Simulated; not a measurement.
# Pr3InO, PBEsol: a self-consistent calculation at fixed positions

Program: an electronic-structure code (development build), plane waves with its own PAW datasets. The cell is strained, with displaced atoms. It was generated, and needn't be a real material.

## Input

Lengths are in Å, energies in eV and positions fractional. Keys for the starting density, mixing and convergence are left out.

```yaml
crystal:
  lattice:
    - [4.954913, 0.060199, -0.016367]
    - [0.060199, 4.948817, -0.05683]
    - [-0.016367, -0.05683, 5.023895]
  atoms:
    - { symbol: Pr, position: [0.014352, 0.498174, 0.494629] }
    - { symbol: Pr, position: [0.485215, 0.999863, 0.516352] }
    - { symbol: Pr, position: [0.499892, 0.491653, 0.991912] }
    - { symbol: In, position: [0.002701, 0.99362, 0.998529] }
    - { symbol: O, position: [0.508897, 0.497935, 0.488536] }
kpoints:
  mp_grid: { grid: [4, 4, 4], shift: [0.5, 0.0, 0.0] }
magnetization:
  spin_polarized: false
scf:
  occupations: { method: fermi_dirac, width: 0.0115 }
  lower_state_search: "off"
hamiltonian:
  pseudopotentials: { kind: paw }
  xc: pbesol
basis:
  ecutwfc: 420
```

## Result

- Free energy: -26613.2878 eV per cell, -5322.6576 eV per atom (its zero depends on the PAW datasets)
- Energy extrapolated to zero smearing: -26613.2774 eV per cell
- Valence electrons: 58
- k-points at the start of the run: 32
- Spin: not polarised

Electrons near each atom are the smooth valence density's integral over a sphere (radii in Å: Pr 1.40, In 1.40, O 0.95). The spheres may overlap, only waves up to 11 Å⁻¹ are summed, and the values aren't ionic charges.

| Atom | Electrons |
|---|---|
| Pr 1 | 10.50 |
| Pr 2 | 10.50 |
| Pr 3 | 10.48 |
| In 4 | 11.49 |
| O 5 | 5.63 |

Long-wave Fourier components of the smooth valence density, as its integral over the cell times exp(-iG·r), in electrons:

| h k l | d, Å | Re | Im |
|---|---|---|---|
| 0 0 1 | 5.023 | -4.07 | 0.84 |
| 1 0 0 | 4.954 | -4.07 | -1.60 |
| 0 1 0 | 4.947 | -4.07 | -0.24 |
| 0 1 -1 | 3.565 | 6.65 | -0.88 |
| 1 1 0 | 3.543 | 6.65 | 0.28 |
| 1 0 -1 | 3.538 | 6.50 | 1.71 |
| 1 0 1 | 3.516 | 6.64 | -0.02 |
| 0 1 1 | 3.485 | 6.65 | 1.12 |
| 1 -1 0 | 3.459 | 6.62 | -1.08 |
| 1 1 -1 | 2.924 | 19.0 | 1.04 |
| 1 1 1 | 2.868 | 18.5 | 0.36 |
| 1 -1 1 | 2.864 | 18.5 | -0.77 |
| 1 -1 -1 | 2.833 | 18.0 | -0.11 |
| 0 0 2 | 2.511 | 22.5 | 0.52 |

This state isn't known to be the ground state.
